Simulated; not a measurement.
# U, a composed functional: a self-consistent calculation at fixed positions

Program: an electronic-structure code (development build), plane waves with its own PAW datasets. The cell is a known structure type with other elements put in, at an estimated volume. It was generated, and needn't be a real material.

## Input

Lengths are in Å, energies in eV and positions fractional. Keys for the starting density, mixing and convergence are left out.

```yaml
crystal:
  lattice:
    - [-1.789298, 1.789298, 1.789298]
    - [1.789298, -1.789298, 1.789298]
    - [1.789298, 1.789298, -1.789298]
  atoms:
    - { symbol: U, position: [0.0, 0.0, 0.0] }
kpoints:
  mp_grid: { grid: [7, 7, 7], shift: [0.5, 0.5, 0.5] }
magnetization:
  spin_polarized: false
scf:
  occupations: { method: gaussian, width: 0.0273 }
  lower_state_search: "off"
hamiltonian:
  pseudopotentials: { kind: paw }
  xc:
    exchange: { pbe: { weight: 1.0, kappa: 1.073, mu: 0.1089 } }
    correlation: { pbe: { weight: 1.0, beta: 0.0613 } }
basis:
  ecutwfc: 420
```

## Result

- Free energy: -13862.2407 eV per cell, -13862.2407 eV per atom (its zero depends on the PAW datasets)
- Energy extrapolated to zero smearing: -13862.2401 eV per cell
- Valence electrons: 14
- k-points at the start of the run: 20
- Spin: not polarised

Electrons near each atom are the smooth valence density's integral over a sphere (radii in Å: U 1.40). The spheres may overlap, only waves up to 11 Å⁻¹ are summed, and the values aren't ionic charges.

| Atom | Electrons |
|---|---|
| U 1 | 11.24 |

Long-wave Fourier components of the smooth valence density, as the integral over the cell of the density times exp(-iG·r), in electrons:

| h k l | d, Å | Re | Im |
|---|---|---|---|
| 1 0 -1 | 2.530 | 3.81 | 0.00 |
| 1 -1 0 | 2.530 | 3.81 | 0.00 |
| 0 0 1 | 2.530 | 3.81 | 0.00 |
| 0 1 0 | 2.530 | 3.81 | 0.00 |
| 0 1 -1 | 2.530 | 3.81 | 0.00 |
| 1 0 0 | 2.530 | 3.81 | 0.00 |
| 1 -1 -1 | 1.789 | 1.17 | 0.00 |
| 1 1 -1 | 1.789 | 1.17 | 0.00 |
| 1 -1 1 | 1.789 | 1.17 | 0.00 |
| 2 -1 -1 | 1.461 | 0.17 | 0.00 |
| 0 1 1 | 1.461 | 0.17 | 0.00 |
| 0 1 -2 | 1.461 | 0.17 | 0.00 |
| 0 2 -1 | 1.461 | 0.17 | 0.00 |
| 1 0 1 | 1.461 | 0.17 | 0.00 |

This state isn't known to be the ground state.
